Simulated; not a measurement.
# P2, r2SCAN50: a self-consistent calculation at fixed positions

Program: an electronic-structure code (development build), plane waves with its own PAW datasets. The system is an isolated atom, molecule or cluster in a periodic box.

## Input

Lengths are in Å, energies in eV and positions fractional. Keys for the starting density, mixing and convergence are left out.

```yaml
crystal:
  lattice:
    - [11.948936, 0.0, 0.0]
    - [0.0, 11.948936, 0.0]
    - [0.0, 0.0, 11.948936]
  atoms:
    - { symbol: P, position: [0.5, 0.5, 0.417170771], spin: 1.0 }
    - { symbol: P, position: [0.5, 0.5, 0.582829229], spin: 1.0 }
kpoints:
  mp_grid: { grid: [1, 1, 1], shift: [0, 0, 0] }
magnetization:
  spin_polarized: true
scf:
  occupations: { method: fermi_dirac }
hamiltonian:
  pseudopotentials: { kind: paw }
  xc: r2scan50
basis:
  ecutwfc: 500
```

## Result

- Free energy: -1515.1742 eV per cell, -757.5871 eV per atom (its zero depends on the PAW datasets)
- Energy extrapolated to zero smearing: -1515.1742 eV per cell
- Valence electrons: 10
- k-points at the start of the run: 1
- Spin: collinear
- Total spin moment of the cell: about 0.0 μB

Electrons near each atom are the smooth valence density's integral over a sphere (radii in Å: P 1.39). The spheres may overlap, only waves up to 11 Å⁻¹ are summed, and the values aren't ionic charges. The spin moments are the program's own, from other spheres that don't overlap.

| Atom | Electrons | Spin moment, μB |
|---|---|---|
| P 1 | 4.35 | -0.21 |
| P 2 | 4.35 | 0.21 |

Long-wave Fourier components of the smooth valence density, as its integral over the cell times exp(-iG·r), in electrons:

| h k l | d, Å | Re | Im |
|---|---|---|---|
| 0 0 1 | 11.949 | -8.13 | 0.00 |
| 0 1 0 | 11.949 | -9.33 | 0.00 |
| 1 0 0 | 11.949 | -9.33 | 0.00 |
| 0 1 1 | 8.449 | 7.58 | 0.00 |
| 0 1 -1 | 8.449 | 7.58 | 0.00 |
| 1 0 1 | 8.449 | 7.58 | 0.00 |
| 1 0 -1 | 8.449 | 7.58 | 0.00 |
| 1 1 0 | 8.449 | 8.71 | 0.00 |
| 1 -1 0 | 8.449 | 8.71 | 0.00 |
| 1 1 1 | 6.899 | -7.08 | 0.00 |
| 1 1 -1 | 6.899 | -7.08 | 0.00 |
| 1 -1 1 | 6.899 | -7.08 | 0.00 |
| 1 -1 -1 | 6.899 | -7.08 | 0.00 |
| 0 0 2 | 5.974 | 3.99 | 0.00 |

This state isn't known to be the ground state.
